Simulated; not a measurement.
# Fe2O2Cl2, a composed functional: a self-consistent calculation at fixed positions

Program: an electronic-structure code (development build), plane waves with its own PAW datasets. The cell is a known structure type with other elements put in, then strained and with its atoms displaced. It was generated, and needn't be a real material.

## Input

Lengths are in Å, energies in eV and positions fractional. Keys for the starting density, mixing and convergence are left out.

```yaml
crystal:
  lattice:
    - [3.565965, -0.007623, -0.003539]
    - [-0.007623, 3.561371, 0.009629]
    - [-0.005973, 0.016254, 5.987931]
  atoms:
    - { symbol: Fe, position: [0.99399, 0.501671, 0.174874], spin: 4.0 }
    - { symbol: Fe, position: [0.506246, 0.997402, 0.813834], spin: -4.0 }
    - { symbol: O, position: [0.002899, 0.997482, 0.001437] }
    - { symbol: O, position: [0.500436, 0.509052, 0.994874] }
    - { symbol: Cl, position: [0.980558, 0.490959, 0.645484] }
    - { symbol: Cl, position: [0.50788, 0.99509, 0.351689] }
kpoints:
  mp_grid: { grid: [5, 5, 3], shift: [0, 0, 0] }
magnetization:
  spin_polarized: true
scf:
  occupations: { method: fermi_dirac }
hamiltonian:
  pseudopotentials: { kind: paw }
  xc:
    exchange: pbe
    correlation: pbe
    exx: [{ coeff: 0.375, omega: 0.903 }, { coeff: 0.116 }]
basis:
  ecutwfc: 420
```

## Result

- Free energy: -12253.3610 eV per cell, -2042.2268 eV per atom (its zero depends on the PAW datasets)
- Energy extrapolated to zero smearing: -12253.3610 eV per cell
- Valence electrons: 58
- k-points at the start of the run: 38
- Spin: collinear
- Total spin moment of the cell: about 0.0 μB

Electrons near each atom are the smooth valence density's integral over a sphere (radii in Å: Fe 1.40, O 0.95, Cl 1.28). The spheres may overlap, only waves up to 11 Å⁻¹ are summed, and the values aren't ionic charges. The spin moments are the program's own, from other spheres that don't overlap.

| Atom | Electrons | Spin moment, μB |
|---|---|---|
| Fe 1 | 15.13 | 3.99 |
| Fe 2 | 15.08 | -3.98 |
| O 3 | 5.73 | 0.00 |
| O 4 | 5.73 | 0.00 |
| Cl 5 | 6.31 | -0.07 |
| Cl 6 | 6.30 | 0.06 |

Long-wave Fourier components of the smooth valence density, as its integral over the cell times exp(-iG·r), in electrons:

| h k l | d, Å | Re | Im |
|---|---|---|---|
| 0 0 1 | 5.988 | 16.2 | 0.50 |
| 1 0 0 | 3.566 | -0.03 | 1.61 |
| 0 1 0 | 3.561 | 0.02 | 0.57 |
| 0 1 1 | 3.068 | -0.47 | 14.9 |
| 1 0 -1 | 3.067 | 0.93 | 14.7 |
| 1 0 1 | 3.061 | 0.45 | -14.8 |
| 0 1 -1 | 3.054 | -0.85 | -13.8 |
| 0 0 2 | 2.994 | -6.99 | -0.83 |
| 1 -1 0 | 2.525 | -17.3 | 0.19 |
| 1 1 0 | 2.514 | -17.2 | -0.70 |
| 1 -1 -1 | 2.331 | 2.65 | 0.24 |
| 1 -1 1 | 2.322 | 1.31 | -0.13 |
| 1 1 1 | 2.320 | 1.84 | -0.20 |
| 1 1 -1 | 2.316 | 2.02 | 0.11 |

This state isn't known to be the ground state.
